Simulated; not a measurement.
# S4Cs3Ta, revPBE: a self-consistent calculation at fixed positions

Program: an electronic-structure code (development build), plane waves with its own PAW datasets. The cell is a known structure type with other elements put in, then strained and with its atoms displaced. It was generated, and needn't be a real material.

## Input

Lengths are in Å, energies in eV and positions fractional. Keys for the starting density, mixing and convergence are left out.

```yaml
crystal:
  lattice:
    - [-4.158605, 4.277412, 4.202881]
    - [4.089418, -4.21927, 4.075552]
    - [4.16427, 4.224935, -4.144739]
  atoms:
    - { symbol: S, position: [0.387991, 0.370092, 0.387209] }
    - { symbol: S, position: [0.619567, 0.000454, 0.997532] }
    - { symbol: S, position: [0.019215, 0.007615, 0.659413] }
    - { symbol: S, position: [0.001902, 0.63838, 0.998238] }
    - { symbol: Cs, position: [0.98149, 0.480275, 0.495902] }
    - { symbol: Cs, position: [0.501287, 0.978873, 0.489607] }
    - { symbol: Cs, position: [0.504047, 0.499622, 0.003772] }
    - { symbol: Ta, position: [0.016712, 0.015682, 0.99263] }
kpoints:
  mp_grid: { grid: [3, 3, 3], shift: [0.5, 0.0, 0.0] }
magnetization:
  spin_polarized: false
scf:
  occupations: { method: methfessel_paxton, width: 0.1968 }
  lower_state_search: "off"
hamiltonian:
  pseudopotentials: { kind: paw }
  xc: revpbe
basis:
  ecutwfc: 420
```

## Result

- Free energy: -30598.8358 eV per cell, -3824.8545 eV per atom (its zero depends on the PAW datasets)
- Energy extrapolated to zero smearing: -30598.8358 eV per cell
- Valence electrons: 64
- k-points at the start of the run: 14
- Spin: not polarised

Electrons near each atom are the smooth valence density's integral over a sphere (radii in Å: S 1.32, Cs 1.40, Ta 1.40). The spheres may overlap, only waves up to 11 Å⁻¹ are summed, and the values aren't ionic charges.

| Atom | Electrons |
|---|---|
| S 1 | 5.16 |
| S 2 | 5.14 |
| S 3 | 5.29 |
| S 4 | 5.17 |
| Cs 5 | 6.72 |
| Cs 6 | 6.72 |
| Cs 7 | 6.72 |
| Ta 8 | 10.66 |

Long-wave Fourier components of the smooth valence density, as its integral over the cell times exp(-iG·r), in electrons:

| h k l | d, Å | Re | Im |
|---|---|---|---|
| 1 0 0 | 5.972 | 6.23 | -0.58 |
| 0 0 1 | 5.926 | 7.52 | 0.79 |
| 1 -1 0 | 5.917 | 6.94 | -0.59 |
| 1 0 -1 | 5.894 | 7.05 | -3.10 |
| 0 1 -1 | 5.890 | 7.80 | -1.19 |
| 0 1 0 | 5.796 | 7.16 | -1.04 |
| 1 -1 1 | 4.251 | 12.6 | 0.67 |
| 1 1 -1 | 4.138 | 11.9 | -0.69 |
| 1 -1 -1 | 4.126 | 12.4 | -2.13 |
| 2 -1 0 | 3.462 | 1.93 | -10.0 |
| 1 0 1 | 3.446 | 3.39 | 7.98 |
| 0 1 -2 | 3.433 | 0.53 | 5.48 |
| 2 0 -1 | 3.426 | 1.85 | -10.3 |
| 2 -1 -1 | 3.413 | 2.41 | -8.41 |

This state isn't known to be the ground state.
